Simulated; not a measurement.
# Zr2F6, HSE06: a self-consistent calculation at fixed positions

Program: an electronic-structure code (development build), plane waves with its own PAW datasets. The cell is a known structure type with other elements put in, at an estimated volume. It was generated, and needn't be a real material.

## Input

Lengths are in Å, energies in eV and positions fractional. Keys for the starting density, mixing and convergence are left out.

```yaml
crystal:
  lattice:
    - [5.147648, 0.0, 0.0]
    - [-2.573824, 4.457996, 0.0]
    - [-2.573824, 1.485999, 4.61627]
  atoms:
    - { symbol: Zr, position: [0.0, 0.0, 0.0] }
    - { symbol: Zr, position: [0.5, 0.5, 0.5] }
    - { symbol: F, position: [0.8523, 0.3523, 0.75] }
    - { symbol: F, position: [0.6477, 0.75, 0.75] }
    - { symbol: F, position: [0.25, 0.1477, 0.75] }
    - { symbol: F, position: [0.1477, 0.6477, 0.25] }
    - { symbol: F, position: [0.3523, 0.25, 0.25] }
    - { symbol: F, position: [0.75, 0.8523, 0.25] }
kpoints:
  mp_grid: { grid: [3, 3, 2], shift: [0, 0, 0] }
magnetization:
  spin_polarized: false
scf:
  occupations: { method: gaussian, width: 0.0765 }
hamiltonian:
  pseudopotentials: { kind: paw }
  xc: hse06
basis:
  ecutwfc: 420
```

## Result

The hybrid ran on the mesh above. Its free energy and density were then corrected to a 4×4×4 mesh, by adding the change that a PBE run showed between the two meshes.

- Free energy: -13227.6416 eV per cell, -1653.4552 eV per atom (its zero depends on the PAW datasets)
- Valence electrons: 66
- k-points at the start of the run: 8
- Spin: not polarised

Electrons near each atom are the smooth valence density's integral over a sphere (radii in Å: Zr 1.40, F 0.96). The spheres may overlap, only waves up to 11 Å⁻¹ are summed, and the values aren't ionic charges.

| Atom | Electrons |
|---|---|
| Zr 1 | 11.22 |
| Zr 2 | 11.22 |
| F 3 | 6.89 |
| F 4 | 6.89 |
| F 5 | 6.89 |
| F 6 | 6.89 |
| F 7 | 6.89 |
| F 8 | 6.89 |

Long-wave Fourier components of the smooth valence density, as its integral over the cell times exp(-iG·r), in electrons:

| h k l | d, Å | Re | Im |
|---|---|---|---|
| 0 1 0 | 4.244 | 0.02 | 0.00 |
| 1 0 0 | 4.244 | -0.02 | 0.00 |
| 0 1 1 | 3.748 | 21.9 | 0.00 |
| 1 0 -1 | 3.748 | 21.9 | 0.00 |
| 1 -1 0 | 3.748 | 22.0 | 0.00 |
| 0 1 -1 | 2.734 | 4.39 | 0.00 |
| 1 0 1 | 2.734 | 4.39 | 0.00 |
| 1 -1 -2 | 2.734 | 4.44 | 0.00 |
| 1 -2 -1 | 2.574 | -3.20 | 0.00 |
| 2 -1 -1 | 2.574 | -3.20 | 0.00 |
| 1 1 0 | 2.574 | -3.30 | 0.00 |
| 0 1 2 | 2.353 | 0.02 | 0.00 |
| 1 0 -2 | 2.353 | -0.02 | 0.00 |
| 0 0 2 | 2.308 | -19.3 | 0.00 |

This state isn't known to be the ground state.
